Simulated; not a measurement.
# Mn2Ca6N5O, PBE: a self-consistent calculation at fixed positions

Program: an electronic-structure code (development build), plane waves with its own PAW datasets. The cell is a crystal's, with a point defect. It was generated, and needn't be a real material.

## Input

Lengths are in Å, energies in eV and positions fractional. Keys for the starting density, mixing and convergence are left out.

```yaml
crystal:
  lattice:
    - [4.519732, 2.472035, 2.916521]
    - [-4.718932, 2.459013, 3.216441]
    - [-0.110878, -5.313244, 3.386638]
  atoms:
    - { symbol: Mn, position: [0.377064, 0.372512, 0.380625] }
    - { symbol: Mn, position: [0.635444, 0.625553, 0.62241] }
    - { symbol: Ca, position: [0.199117, 0.363223, 0.89888] }
    - { symbol: Ca, position: [0.894436, 0.206151, 0.359395] }
    - { symbol: Ca, position: [0.360309, 0.89668, 0.203775] }
    - { symbol: Ca, position: [0.791942, 0.64429, 0.109162] }
    - { symbol: Ca, position: [0.105592, 0.796253, 0.645299] }
    - { symbol: Ca, position: [0.636848, 0.103183, 0.793735] }
    - { symbol: "N", position: [0.536138, 0.270298, 0.158324] }
    - { symbol: "N", position: [0.161611, 0.528273, 0.271519] }
    - { symbol: "N", position: [0.291718, 0.157204, 0.536939] }
    - { symbol: "N", position: [0.46063, 0.717707, 0.848682] }
    - { symbol: "N", position: [0.715191, 0.849839, 0.466385] }
    - { symbol: O, position: [0.996076, 0.002771, 0.995095] }
kpoints:
  mp_grid: { grid: [3, 3, 3], shift: [0.5, 0.5, 0.5] }
magnetization:
  spin_polarized: false
scf:
  occupations: { method: fermi_dirac }
  lower_state_search: "off"
hamiltonian:
  pseudopotentials: { kind: paw }
  xc: pbe
basis:
  ecutwfc: 420
```

## Result

- Free energy: -21196.8382 eV per cell, -1514.0599 eV per atom (its zero depends on the PAW datasets)
- Energy extrapolated to zero smearing: -21196.7140 eV per cell
- Valence electrons: 121
- k-points at the start of the run: 14
- Spin: not polarised

Electrons near each atom are the smooth valence density's integral over a sphere (radii in Å: Mn 1.40, Ca 1.40, N 1.02, O 0.95). The spheres may overlap, only waves up to 11 Å⁻¹ are summed, and the values aren't ionic charges.

| Atom | Electrons |
|---|---|
| Mn 1 | 15.76 |
| Mn 2 | 15.10 |
| Ca 3 | 8.51 |
| Ca 4 | 8.58 |
| Ca 5 | 8.55 |
| Ca 6 | 8.51 |
| Ca 7 | 8.54 |
| Ca 8 | 8.51 |
| N 9 | 4.75 |
| N 10 | 4.80 |
| N 11 | 4.85 |
| N 12 | 4.73 |
| N 13 | 4.82 |
| O 14 | 5.54 |

Long-wave Fourier components of the smooth valence density, as its integral over the cell times exp(-iG·r), in electrons:

| h k l | d, Å | Re | Im |
|---|---|---|---|
| 0 0 1 | 6.259 | -10.9 | -4.44 |
| 0 1 0 | 6.128 | -6.72 | 0.68 |
| 1 0 0 | 5.809 | -14.5 | -2.99 |
| 1 -1 0 | 4.612 | 21.1 | 2.54 |
| 0 1 -1 | 4.514 | 19.2 | -3.64 |
| 1 0 -1 | 4.510 | 16.0 | 1.24 |
| 0 1 1 | 4.254 | -6.04 | 4.46 |
| 1 0 1 | 4.044 | 0.65 | -1.77 |
| 1 1 0 | 3.907 | -3.79 | 4.09 |
| 1 -1 -1 | 3.789 | -9.71 | -1.70 |
| 1 -1 1 | 3.641 | -13.3 | 3.79 |
| 1 1 -1 | 3.493 | -5.97 | -2.24 |
| 1 1 1 | 3.160 | 3.50 | 0.52 |
| 0 0 2 | 3.129 | -3.38 | 0.87 |

This state isn't known to be the ground state.
